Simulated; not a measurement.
# CrSe, PBEsol with spin-orbit coupling: a self-consistent calculation at fixed positions

Program: an electronic-structure code (development build), plane waves with its own PAW datasets. The cell is a known structure type with other elements put in, at an estimated volume. It was generated, and needn't be a real material.

## Input

Lengths are in Å, energies in eV and positions fractional. Keys for the starting density, mixing and convergence are left out.

```yaml
crystal:
  lattice:
    - [0.0, 2.6476, 2.6476]
    - [2.6476, 0.0, 2.6476]
    - [2.6476, 2.6476, 0.0]
  atoms:
    - { symbol: Cr, position: [0.0, 0.0, 0.0] }
    - { symbol: Se, position: [0.25, 0.25, 0.25] }
kpoints:
  mp_grid: { grid: [6, 6, 6], shift: [0.0, 0.0, 0.0] }
magnetization:
  noncollinear: true
  spin_orbit: true
scf:
  occupations: { method: fermi_dirac }
hamiltonian:
  pseudopotentials: { kind: paw_fr }
  xc: pbesol
basis:
  ecutwfc: 420
```

## Result

- Free energy: -8773.0434 eV per cell, -4386.5217 eV per atom (its zero depends on the PAW datasets)
- Energy extrapolated to zero smearing: -8772.9700 eV per cell
- Valence electrons: 30
- k-points at the start of the run: 16
- Spin: spinor wavefunctions, with every site's spin moment under 0.01 μB

Electrons near each atom are the smooth valence density's integral over a sphere (radii in Å: Cr 1.40, Se 1.40). The spheres may overlap, only waves up to 11 Å⁻¹ are summed, and the values aren't ionic charges.

| Atom | Electrons |
|---|---|
| Cr 1 | 13.74 |
| Se 2 | 15.58 |

Long-wave Fourier components of the smooth valence density, as the integral over the cell of the density times exp(-iG·r), in electrons:

| h k l | d, Å | Re | Im |
|---|---|---|---|
| 0 0 1 | 3.057 | 9.50 | -11.0 |
| 0 1 0 | 3.057 | 9.50 | -11.0 |
| 1 0 0 | 3.057 | 9.50 | -11.0 |
| 1 1 1 | 3.057 | 9.50 | 11.0 |
| 0 1 1 | 2.648 | -1.36 | 0.00 |
| 1 0 1 | 2.648 | -1.36 | 0.00 |
| 1 1 0 | 2.648 | -1.36 | 0.00 |
| 0 1 -1 | 1.872 | 13.4 | 0.00 |
| 1 0 -1 | 1.872 | 13.4 | 0.00 |
| 1 1 2 | 1.872 | 13.4 | 0.00 |
| 1 2 1 | 1.872 | 13.4 | 0.00 |
| 1 -1 0 | 1.872 | 13.4 | 0.00 |
| 2 1 1 | 1.872 | 13.4 | 0.00 |
| 0 1 2 | 1.597 | 4.94 | 6.01 |

A later search on this cell and these settings reached a lower state, so the state above isn't the ground state.
